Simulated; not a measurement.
# MnO2H2, HSE06: a self-consistent calculation at fixed positions

Program: an electronic-structure code (development build), plane waves with its own PAW datasets. The cell matches entry 1548809 of the Crystallography Open Database, at 1.047 times its volume per atom.

## Input

Lengths are in Å, energies in eV and positions fractional. Keys for the starting density, mixing and convergence are left out.

```yaml
crystal:
  lattice:
    - [1.650218, 2.858259, 0.0]
    - [-1.650218, 2.858259, 0.0]
    - [0.0, 0.0, 4.549524]
  atoms:
    - { symbol: Mn, position: [0.0, 0.0, 0.0], spin: 4.5 }
    - { symbol: O, position: [0.3333, 0.3334, 0.226] }
    - { symbol: O, position: [0.6667, 0.6666, 0.774] }
    - { symbol: H, position: [0.3333, 0.3334, 0.446] }
    - { symbol: H, position: [0.6667, 0.6666, 0.554] }
kpoints:
  mp_grid: { grid: [6, 6, 4], shift: [0, 0, 0] }
magnetization:
  spin_polarized: true
scf:
  occupations: { method: fermi_dirac }
hamiltonian:
  pseudopotentials: { kind: paw }
  xc: hse06
basis:
  ecutwfc: 420
```

## Result

- Free energy: -5066.1000 eV per cell, -1013.2200 eV per atom (its zero depends on the PAW datasets)
- Energy extrapolated to zero smearing: -5066.1000 eV per cell
- Valence electrons: 29
- k-points at the start of the run: 47
- Spin: collinear
- Total spin moment of the cell: about 5.0 μB

Electrons near each atom are the smooth valence density's integral over a sphere (radii in Å: Mn 1.40, O 0.95, H 0.66). The spheres may overlap, only waves up to 11 Å⁻¹ are summed, and the values aren't ionic charges. The spin moments are the program's own, from other spheres that don't overlap.

| Atom | Electrons | Spin moment, μB |
|---|---|---|
| Mn 1 | 14.19 | 4.27 |
| O 2 | 5.88 | 0.04 |
| O 3 | 5.88 | 0.04 |
| H 4 | 0.98 | 0.00 |
| H 5 | 0.98 | 0.00 |

Long-wave Fourier components of the smooth valence density, as its integral over the cell times exp(-iG·r), in electrons:

| h k l | d, Å | Re | Im |
|---|---|---|---|
| 0 0 1 | 4.550 | 12.7 | 0.00 |
| 0 1 0 | 2.858 | 5.18 | 0.00 |
| 1 0 0 | 2.858 | 5.19 | 0.00 |
| 1 1 0 | 2.858 | 5.19 | 0.00 |
| 0 1 1 | 2.420 | 2.02 | 0.00 |
| 0 1 -1 | 2.420 | 15.7 | 0.00 |
| 1 0 1 | 2.420 | 2.02 | 0.00 |
| 1 0 -1 | 2.420 | 15.7 | 0.00 |
| 1 1 1 | 2.420 | 15.7 | 0.00 |
| 1 1 -1 | 2.420 | 2.02 | 0.00 |
| 0 0 2 | 2.275 | 2.18 | 0.00 |
| 0 1 2 | 1.780 | 8.03 | 0.00 |
| 0 1 -2 | 1.780 | 9.97 | 0.00 |
| 1 0 2 | 1.780 | 8.02 | 0.00 |

This state isn't known to be the ground state.
